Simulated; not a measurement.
# N5Cu4, a composed functional: a self-consistent calculation at fixed positions

Program: an electronic-structure code (development build), plane waves with its own PAW datasets. The cell is a known structure type with other elements put in, at an estimated volume. It was generated, and needn't be a real material.

## Input

Lengths are in Å, energies in eV and positions fractional. Keys for the starting density, mixing and convergence are left out.

```yaml
crystal:
  lattice:
    - [0.0, 0.0, 4.14889218]
    - [3.31727935, -3.31727935, 2.07444559]
    - [3.31727935, 3.31727935, -2.07444559]
  atoms:
    - { symbol: "N", position: [0.5, 0.0, 0.0] }
    - { symbol: "N", position: [0.3, 0.8, 0.4] }
    - { symbol: "N", position: [0.1, 0.6, 0.8] }
    - { symbol: "N", position: [0.7, 0.2, 0.6] }
    - { symbol: "N", position: [0.9, 0.4, 0.2] }
    - { symbol: Cu, position: [0.2, 0.2, 0.6] }
    - { symbol: Cu, position: [0.4, 0.4, 0.2] }
    - { symbol: Cu, position: [0.8, 0.8, 0.4] }
    - { symbol: Cu, position: [0.6, 0.6, 0.8] }
kpoints:
  mp_grid: { grid: [5, 4, 4], shift: [0.0, 0.0, 0.0] }
magnetization:
  spin_polarized: false
scf:
  occupations: { method: fermi_dirac }
  lower_state_search: "off"
hamiltonian:
  pseudopotentials: { kind: paw }
  xc: { exchange: { pbe: 0.48, b88: 0.52 }, correlation: vwn5 }
basis:
  ecutwfc: 420
```

## Result

- Free energy: -28589.6620 eV per cell, -3176.6291 eV per atom (its zero depends on the PAW datasets)
- Energy extrapolated to zero smearing: -28589.5444 eV per cell
- Valence electrons: 101
- k-points at the start of the run: 42
- Spin: not polarised

Electrons near each atom are the smooth valence density's integral over a sphere (radii in Å: N 1.02, Cu 1.40). The spheres may overlap, only waves up to 11 Å⁻¹ are summed, and the values aren't ionic charges.

| Atom | Electrons |
|---|---|
| N 1 | 4.54 |
| N 2 | 4.68 |
| N 3 | 4.68 |
| N 4 | 4.68 |
| N 5 | 4.68 |
| Cu 6 | 18.94 |
| Cu 7 | 18.94 |
| Cu 8 | 18.94 |
| Cu 9 | 18.94 |

Long-wave Fourier components of the smooth valence density, as its integral over the cell times exp(-iG·r), in electrons:

| h k l | d, Å | Re | Im |
|---|---|---|---|
| 0 0 1 | 4.691 | -16.7 | 0.00 |
| 0 1 0 | 4.691 | -16.7 | 0.00 |
| 1 0 -1 | 3.518 | -15.3 | 0.00 |
| 1 0 0 | 3.518 | -15.3 | 0.00 |
| 1 1 0 | 3.518 | -15.3 | 0.00 |
| 1 1 -1 | 3.518 | -15.3 | 0.00 |
| 0 1 1 | 3.317 | -15.0 | 0.00 |
| 0 1 -1 | 3.317 | -15.0 | 0.00 |
| 1 0 -2 | 2.413 | 38.3 | 0.00 |
| 1 1 1 | 2.413 | 38.3 | 0.00 |
| 1 -1 0 | 2.413 | 38.3 | 0.00 |
| 1 -1 -1 | 2.413 | -12.8 | 0.00 |
| 1 0 1 | 2.413 | -12.8 | 0.00 |
| 1 1 -2 | 2.413 | -12.8 | 0.00 |

This state isn't known to be the ground state.
